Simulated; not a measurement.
# Bi2Hg2Au2Se4, r2SCAN: a self-consistent calculation at fixed positions

Program: an electronic-structure code (development build), plane waves with its own PAW datasets. The cell is a known structure type with other elements put in, at an estimated volume. It was generated, and needn't be a real material.

## Input

Lengths are in Å, energies in eV and positions fractional. Keys for the starting density, mixing and convergence are left out.

```yaml
crystal:
  lattice:
    - [0.0, 3.956214, 0.0]
    - [6.445363, -1.978107, 0.0]
    - [0.147745, 0.0, -9.618545]
  atoms:
    - { symbol: Bi, position: [0.28679, 0.57358, 0.31286] }
    - { symbol: Bi, position: [0.71321, 0.42642, 0.68714] }
    - { symbol: Hg, position: [0.0, 0.0, 0.5] }
    - { symbol: Hg, position: [0.0, 0.0, 0.0] }
    - { symbol: Au, position: [0.36088, 0.72176, 0.9234] }
    - { symbol: Au, position: [0.63912, 0.27824, 0.0766] }
    - { symbol: Se, position: [0.92128, 0.84256, 0.25835] }
    - { symbol: Se, position: [0.07872, 0.15744, 0.74165] }
    - { symbol: Se, position: [0.35803, 0.71606, 0.55798] }
    - { symbol: Se, position: [0.64197, 0.28394, 0.44202] }
kpoints:
  mp_grid: { grid: [5, 3, 2], shift: [0.0, 0.0, 0.5] }
magnetization:
  spin_polarized: false
scf:
  occupations: { method: fermi_dirac }
  lower_state_search: "off"
hamiltonian:
  pseudopotentials: { kind: paw }
  xc: r2scan
basis:
  ecutwfc: 500
```

## Result

- Free energy: -100715.6885 eV per cell, -10071.5688 eV per atom (its zero depends on the PAW datasets)
- Energy extrapolated to zero smearing: -100715.6680 eV per cell
- Valence electrons: 172
- k-points at the start of the run: 15
- Spin: not polarised

Electrons near each atom are the smooth valence density's integral over a sphere (radii in Å: Bi 1.40, Hg 1.40, Au 1.40, Se 1.40). The spheres may overlap, only waves up to 11 Å⁻¹ are summed, and the values aren't ionic charges.

| Atom | Electrons |
|---|---|
| Bi 1 | 12.84 |
| Bi 2 | 12.84 |
| Hg 3 | 18.72 |
| Hg 4 | 18.63 |
| Au 5 | 17.74 |
| Au 6 | 17.74 |
| Se 7 | 15.19 |
| Se 8 | 15.19 |
| Se 9 | 15.20 |
| Se 10 | 15.20 |

Long-wave Fourier components of the smooth valence density, as its integral over the cell times exp(-iG·r), in electrons:

| h k l | d, Å | Re | Im |
|---|---|---|---|
| 0 0 1 | 9.618 | -8.79 | 0.00 |
| 0 1 0 | 6.445 | 16.8 | 0.00 |
| 0 1 1 | 5.392 | 16.3 | 0.00 |
| 0 1 -1 | 5.316 | -0.64 | 0.00 |
| 0 0 2 | 4.809 | 28.1 | 0.00 |
| 0 1 2 | 3.883 | 6.63 | 0.00 |
| 0 1 -2 | 3.826 | 36.2 | 0.00 |
| 1 0 0 | 3.782 | 13.2 | 0.00 |
| 1 -1 0 | 3.782 | 13.2 | 0.00 |
| 1 0 1 | 3.525 | 10.4 | 0.00 |
| 1 -1 -1 | 3.525 | 10.4 | 0.00 |
| 1 0 -1 | 3.514 | -11.7 | 0.00 |
| 1 -1 1 | 3.514 | -11.7 | 0.00 |
| 0 2 0 | 3.222 | -16.7 | 0.00 |

This state isn't known to be the ground state.
